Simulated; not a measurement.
# Bi8Sc4, r2SCAN: a self-consistent calculation at fixed positions

Program: an electronic-structure code (development build), plane waves with its own PAW datasets. The cell is a known structure type with other elements put in, at an estimated volume. It was generated, and needn't be a real material.

## Input

Lengths are in Å, energies in eV and positions fractional. Keys for the starting density, mixing and convergence are left out.

```yaml
crystal:
  lattice:
    - [6.294124, 0.0, 0.0]
    - [-3.147062, 5.450871, 0.0]
    - [0.0, 0.0, 10.259744]
  atoms:
    - { symbol: Bi, position: [0.0, 0.0, 0.0] }
    - { symbol: Bi, position: [0.0, 0.0, 0.5] }
    - { symbol: Sc, position: [0.3333, 0.6667, 0.063] }
    - { symbol: Sc, position: [0.6666, 0.3333, 0.563] }
    - { symbol: Sc, position: [0.3333, 0.6667, 0.437] }
    - { symbol: Sc, position: [0.6667, 0.3334, 0.937] }
    - { symbol: Bi, position: [0.833, 0.666, 0.25] }
    - { symbol: Bi, position: [0.167, 0.833, 0.75] }
    - { symbol: Bi, position: [0.334, 0.167, 0.25] }
    - { symbol: Bi, position: [0.167, 0.334, 0.75] }
    - { symbol: Bi, position: [0.833, 0.167, 0.25] }
    - { symbol: Bi, position: [0.666, 0.833, 0.75] }
kpoints:
  mp_grid: { grid: [4, 4, 2], shift: [0.0, 0.0, 0.5] }
magnetization:
  spin_polarized: false
scf:
  occupations: { method: gaussian, width: 0.1149 }
  lower_state_search: "off"
hamiltonian:
  pseudopotentials: { kind: paw }
  xc: r2scan
basis:
  ecutwfc: 500
```

## Result

- Free energy: -107847.5609 eV per cell, -8987.2967 eV per atom (its zero depends on the PAW datasets)
- Energy extrapolated to zero smearing: -107847.5107 eV per cell
- Valence electrons: 164
- k-points at the start of the run: 10
- Spin: not polarised

Electrons near each atom are the smooth valence density's integral over a sphere (radii in Å: Bi 1.40, Sc 1.40). The spheres may overlap, only waves up to 11 Å⁻¹ are summed, and the values aren't ionic charges.

| Atom | Electrons |
|---|---|
| Bi 1 | 12.90 |
| Bi 2 | 12.90 |
| Sc 3 | 9.21 |
| Sc 4 | 9.21 |
| Sc 5 | 9.21 |
| Sc 6 | 9.21 |
| Bi 7 | 12.90 |
| Bi 8 | 12.90 |
| Bi 9 | 12.90 |
| Bi 10 | 12.90 |
| Bi 11 | 12.90 |
| Bi 12 | 12.90 |

Long-wave Fourier components of the smooth valence density, as its integral over the cell times exp(-iG·r), in electrons:

| h k l | d, Å | Re | Im |
|---|---|---|---|
| 1 -1 0 | 5.451 | 18.1 | -0.01 |
| 1 0 0 | 5.451 | 18.1 | 0.00 |
| 0 1 0 | 5.451 | 18.1 | 0.00 |
| 0 0 2 | 5.130 | -22.5 | 0.00 |
| 1 -1 1 | 4.814 | -8.57 | 0.00 |
| 1 -1 -1 | 4.814 | 8.57 | 0.00 |
| 0 1 1 | 4.814 | -8.58 | 0.00 |
| 0 1 -1 | 4.814 | 8.57 | 0.00 |
| 1 0 1 | 4.814 | 8.58 | 0.00 |
| 1 0 -1 | 4.814 | -8.57 | 0.00 |
| 1 -1 2 | 3.736 | -0.44 | 0.00 |
| 1 -1 -2 | 3.736 | -0.44 | 0.00 |
| 0 1 2 | 3.736 | -0.43 | 0.00 |
| 0 1 -2 | 3.736 | -0.43 | 0.00 |

This state isn't known to be the ground state.
